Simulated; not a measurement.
# Cu2S2, HSE06: a self-consistent calculation at fixed positions

Program: an electronic-structure code (development build), plane waves with its own PAW datasets. The cell is a known structure type with other elements put in, at an estimated volume. It was generated, and needn't be a real material.

## Input

Lengths are in Å, energies in eV and positions fractional. Keys for the starting density, mixing and convergence are left out.

```yaml
crystal:
  lattice:
    - [3.24319358, 0.0, 0.0]
    - [-1.62159629, 2.80869128, 0.0]
    - [0.0, 0.0, 6.34885609]
  atoms:
    - { symbol: Cu, position: [0.3333, 0.6667, 0.25], spin: 1.0 }
    - { symbol: Cu, position: [0.6666, 0.3333, 0.75], spin: 1.0 }
    - { symbol: S, position: [0.0, 0.0, 0.0] }
    - { symbol: S, position: [0.0, 0.0, 0.5] }
kpoints:
  mp_grid: { grid: [4, 4, 2], shift: [0, 0, 0] }
magnetization:
  spin_polarized: true
scf:
  occupations: { method: fermi_dirac }
hamiltonian:
  pseudopotentials: { kind: paw }
  xc: hse06
basis:
  ecutwfc: 420
```

## Result

The hybrid ran on the mesh above. Its free energy and density were then corrected to a 6×6×3 mesh, by adding the change that a PBE run showed between the two meshes.

- Free energy: -15052.9585 eV per cell, -3763.2396 eV per atom (its zero depends on the PAW datasets)
- Valence electrons: 50
- Spin: collinear
- Total spin moment of the cell: about 0.0 μB

Electrons near each atom are the smooth valence density's integral over a sphere (radii in Å: Cu 1.40, S 1.32). The spheres may overlap, only waves up to 11 Å⁻¹ are summed, and the values aren't ionic charges. The spin moments are the program's own, from other spheres that don't overlap.

| Atom | Electrons | Spin moment, μB |
|---|---|---|
| Cu 1 | 18.67 | 0.00 |
| Cu 2 | 18.67 | 0.00 |
| S 3 | 5.37 | 0.14 |
| S 4 | 5.37 | -0.14 |

Long-wave Fourier components of the smooth valence density, as its integral over the cell times exp(-iG·r), in electrons:

| h k l | d, Å | Re | Im |
|---|---|---|---|
| 0 0 2 | 3.174 | -24.1 | 0.00 |
| 0 1 0 | 2.809 | -9.59 | 0.00 |
| 1 0 0 | 2.809 | -9.60 | 0.00 |
| 1 -1 0 | 2.809 | -9.60 | 0.00 |
| 0 1 1 | 2.569 | 23.4 | 0.00 |
| 0 1 -1 | 2.569 | -23.4 | 0.00 |
| 1 0 1 | 2.569 | -23.4 | -0.01 |
| 1 0 -1 | 2.569 | 23.4 | 0.01 |
| 1 -1 1 | 2.569 | 23.4 | 0.01 |
| 1 -1 -1 | 2.569 | -23.4 | -0.01 |
| 0 1 2 | 2.103 | 13.8 | 0.00 |
| 0 1 -2 | 2.103 | 13.8 | 0.00 |
| 1 0 2 | 2.103 | 13.8 | 0.00 |
| 1 0 -2 | 2.103 | 13.8 | 0.00 |

This state isn't known to be the ground state.
